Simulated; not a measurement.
# In4I4Cl, r2SCAN: a self-consistent calculation at fixed positions

Program: an electronic-structure code (development build), plane waves with its own PAW datasets. The cell is a crystal's, with a point defect. It was generated, and needn't be a real material.

## Input

Lengths are in Å, energies in eV and positions fractional. Keys for the starting density, mixing and convergence are left out.

```yaml
crystal:
  lattice:
    - [5.026397, -0.076824, 4.967585]
    - [2.498282, -6.596094, 0.114482]
    - [4.903028, 0.053084, -4.847885]
  atoms:
    - { symbol: In, position: [0.311586, 0.197516, 0.084033] }
    - { symbol: In, position: [0.82389, 0.219737, 0.545712] }
    - { symbol: In, position: [0.179672, 0.783382, 0.435253] }
    - { symbol: In, position: [0.659994, 0.814242, 0.940829] }
    - { symbol: I, position: [0.212922, 0.699717, 0.942305] }
    - { symbol: I, position: [0.682679, 0.709214, 0.440468] }
    - { symbol: I, position: [0.307345, 0.256823, 0.568509] }
    - { symbol: I, position: [0.79861, 0.264265, 0.040029] }
    - { symbol: Cl, position: [0.437375, 0.621827, 0.243987] }
kpoints:
  mp_grid: { grid: [3, 3, 3], shift: [0.5, 0.5, 0.0] }
magnetization:
  spin_polarized: false
scf:
  occupations: { method: methfessel_paxton, width: 0.0493 }
  lower_state_search: "off"
hamiltonian:
  pseudopotentials: { kind: paw }
  xc: r2scan
basis:
  ecutwfc: 500
```

## Result

- Free energy: -53644.3044 eV per cell, -5960.4783 eV per atom (its zero depends on the PAW datasets)
- Energy extrapolated to zero smearing: -53644.3036 eV per cell
- Valence electrons: 127
- k-points at the start of the run: 14
- Spin: not polarised

Electrons near each atom are the smooth valence density's integral over a sphere (radii in Å: In 1.40, I 1.40, Cl 1.28). The spheres may overlap, only waves up to 11 Å⁻¹ are summed, and the values aren't ionic charges.

| Atom | Electrons |
|---|---|
| In 1 | 11.22 |
| In 2 | 11.23 |
| In 3 | 11.34 |
| In 4 | 11.23 |
| I 5 | 15.11 |
| I 6 | 15.12 |
| I 7 | 15.08 |
| I 8 | 15.07 |
| Cl 9 | 6.45 |

Long-wave Fourier components of the smooth valence density, as its integral over the cell times exp(-iG·r), in electrons:

| h k l | d, Å | Re | Im |
|---|---|---|---|
| 1 0 0 | 6.787 | -9.48 | -3.99 |
| 0 0 1 | 6.695 | 0.23 | -6.46 |
| 0 1 0 | 6.588 | -2.20 | 2.59 |
| 1 1 0 | 5.565 | 5.93 | -5.01 |
| 0 1 1 | 5.384 | 6.21 | 3.31 |
| 1 0 -1 | 4.905 | -2.20 | -4.78 |
| 1 1 1 | 4.652 | -0.40 | -1.00 |
| 1 0 1 | 4.638 | 1.38 | 4.30 |
| 0 1 -1 | 4.218 | -3.26 | -2.80 |
| 1 -1 0 | 4.181 | -1.05 | 7.88 |
| 1 1 -1 | 3.985 | 15.1 | 8.07 |
| 1 -1 -1 | 3.886 | -17.9 | 10.3 |
| 2 1 0 | 3.431 | 48.9 | 4.61 |
| 2 0 0 | 3.394 | -51.6 | 1.85 |

This state isn't known to be the ground state.
